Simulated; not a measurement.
# Ba4Ge2GaN2, PBE: a self-consistent calculation at fixed positions

Program: an electronic-structure code (development build), plane waves with its own PAW datasets. The cell is a crystal's, with a point defect. It was generated, and needn't be a real material.

## Input

Lengths are in Å, energies in eV and positions fractional. Keys for the starting density, mixing and convergence are left out.

```yaml
crystal:
  lattice:
    - [7.157128, 0.007237, -0.108627]
    - [0.004203, 4.276606, 0.040635]
    - [-3.106243, 0.08206, 8.935833]
  atoms:
    - { symbol: Ba, position: [0.796022, 0.265107, 0.034527] }
    - { symbol: Ba, position: [0.194517, 0.735898, 0.957256] }
    - { symbol: Ba, position: [0.808535, 0.238851, 0.615083] }
    - { symbol: Ba, position: [0.195136, 0.763226, 0.372834] }
    - { symbol: Ge, position: [0.32419, 0.254981, 0.698] }
    - { symbol: Ge, position: [0.65715, 0.761581, 0.285656] }
    - { symbol: Ga, position: [0.451432, 0.236127, 0.245518] }
    - { symbol: "N", position: [0.176659, 0.236835, 0.181223] }
    - { symbol: "N", position: [0.818018, 0.75201, 0.830194] }
kpoints:
  mp_grid: { grid: [3, 4, 2], shift: [0.5, 0.5, 0.5] }
magnetization:
  spin_polarized: false
scf:
  occupations: { method: fermi_dirac }
  lower_state_search: "off"
hamiltonian:
  pseudopotentials: { kind: paw }
  xc: pbe
basis:
  ecutwfc: 420
```

## Result

- Free energy: -36941.9554 eV per cell, -4104.6617 eV per atom (its zero depends on the PAW datasets)
- Energy extrapolated to zero smearing: -36941.8399 eV per cell
- Valence electrons: 91
- k-points at the start of the run: 12
- Spin: not polarised

Electrons near each atom are the smooth valence density's integral over a sphere (radii in Å: Ba 1.40, Ge 1.40, Ga 1.40, N 1.02). The spheres may overlap, only waves up to 11 Å⁻¹ are summed, and the values aren't ionic charges.

| Atom | Electrons |
|---|---|
| Ba 1 | 7.40 |
| Ba 2 | 7.42 |
| Ba 3 | 7.35 |
| Ba 4 | 7.41 |
| Ge 5 | 12.57 |
| Ge 6 | 12.90 |
| Ga 7 | 12.45 |
| N 8 | 4.78 |
| N 9 | 4.50 |

Long-wave Fourier components of the smooth valence density, as its integral over the cell times exp(-iG·r), in electrons:

| h k l | d, Å | Re | Im |
|---|---|---|---|
| 0 0 1 | 8.886 | 1.81 | -12.9 |
| 1 0 0 | 6.724 | -9.90 | -4.09 |
| 1 0 -1 | 6.550 | 2.17 | -11.3 |
| 1 0 1 | 4.650 | 9.31 | 13.1 |
| 1 0 -2 | 4.480 | 22.5 | 3.01 |
| 0 0 2 | 4.443 | -24.9 | -1.58 |
| 0 1 0 | 4.276 | 1.66 | -10.4 |
| 0 1 1 | 3.882 | 6.73 | -1.08 |
| 0 1 -1 | 3.825 | -9.25 | 3.60 |
| 1 1 0 | 3.622 | -12.3 | 8.71 |
| 1 -1 0 | 3.595 | 10.5 | -7.99 |
| 1 -1 -1 | 3.591 | -5.86 | 0.57 |
| 2 0 -1 | 3.576 | 19.1 | 9.02 |
| 1 1 -1 | 3.571 | 6.87 | -3.76 |

This state isn't known to be the ground state.
